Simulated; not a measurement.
# Pt, r2SCAN: a self-consistent calculation at fixed positions

Program: an electronic-structure code (development build), plane waves with its own PAW datasets. The system is an isolated atom, molecule or cluster in a periodic box.

## Input

Lengths are in Å, energies in eV and positions fractional. Keys for the starting density, mixing and convergence are left out.

```yaml
crystal:
  lattice:
    - [10.923224, 0.0, 0.0]
    - [0.0, 10.790868, 0.0]
    - [0.0, 0.0, 11.191021]
  atoms:
    - { symbol: Pt, position: [0.960607, 0.5186, 0.110191] }
kpoints:
  mp_grid: { grid: [1, 1, 1], shift: [0.0, 0.0, 0.0] }
magnetization:
  spin_polarized: false
scf:
  occupations: { method: fermi_dirac }
  lower_state_search: "off"
hamiltonian:
  pseudopotentials: { kind: paw }
  xc: r2scan
basis:
  ecutwfc: 500
```

## Result

- Free energy: -12530.5058 eV per cell, -12530.5058 eV per atom (its zero depends on the PAW datasets)
- Energy extrapolated to zero smearing: -12530.3282 eV per cell
- Valence electrons: 18
- k-points at the start of the run: 1
- Spin: not polarised

Electrons near each atom are the smooth valence density's integral over a sphere (radii in Å: Pt 1.40). The spheres may overlap, only waves up to 11 Å⁻¹ are summed, and the values aren't ionic charges.

| Atom | Electrons |
|---|---|
| Pt 1 | 16.56 |

Long-wave Fourier components of the smooth valence density, as its integral over the cell times exp(-iG·r), in electrons:

| h k l | d, Å | Re | Im |
|---|---|---|---|
| 0 0 1 | 11.191 | 13.3 | -11.0 |
| 1 0 0 | 10.923 | 16.7 | 4.23 |
| 0 1 0 | 10.791 | -17.1 | 2.01 |
| 1 0 1 | 7.817 | 15.0 | -7.14 |
| 1 0 -1 | 7.817 | 9.78 | 13.4 |
| 0 1 1 | 7.768 | -11.4 | 12.0 |
| 0 1 -1 | 7.768 | -13.9 | -9.02 |
| 1 1 0 | 7.677 | -16.4 | -2.15 |
| 1 -1 0 | 7.677 | -15.5 | -5.89 |
| 1 1 1 | 6.330 | -13.5 | 8.48 |
| 1 1 -1 | 6.330 | -10.8 | -11.7 |
| 1 -1 1 | 6.330 | -15.1 | 5.13 |
| 1 -1 -1 | 6.330 | -7.83 | -13.9 |
| 0 0 2 | 5.596 | 2.85 | -15.1 |

This state isn't known to be the ground state.
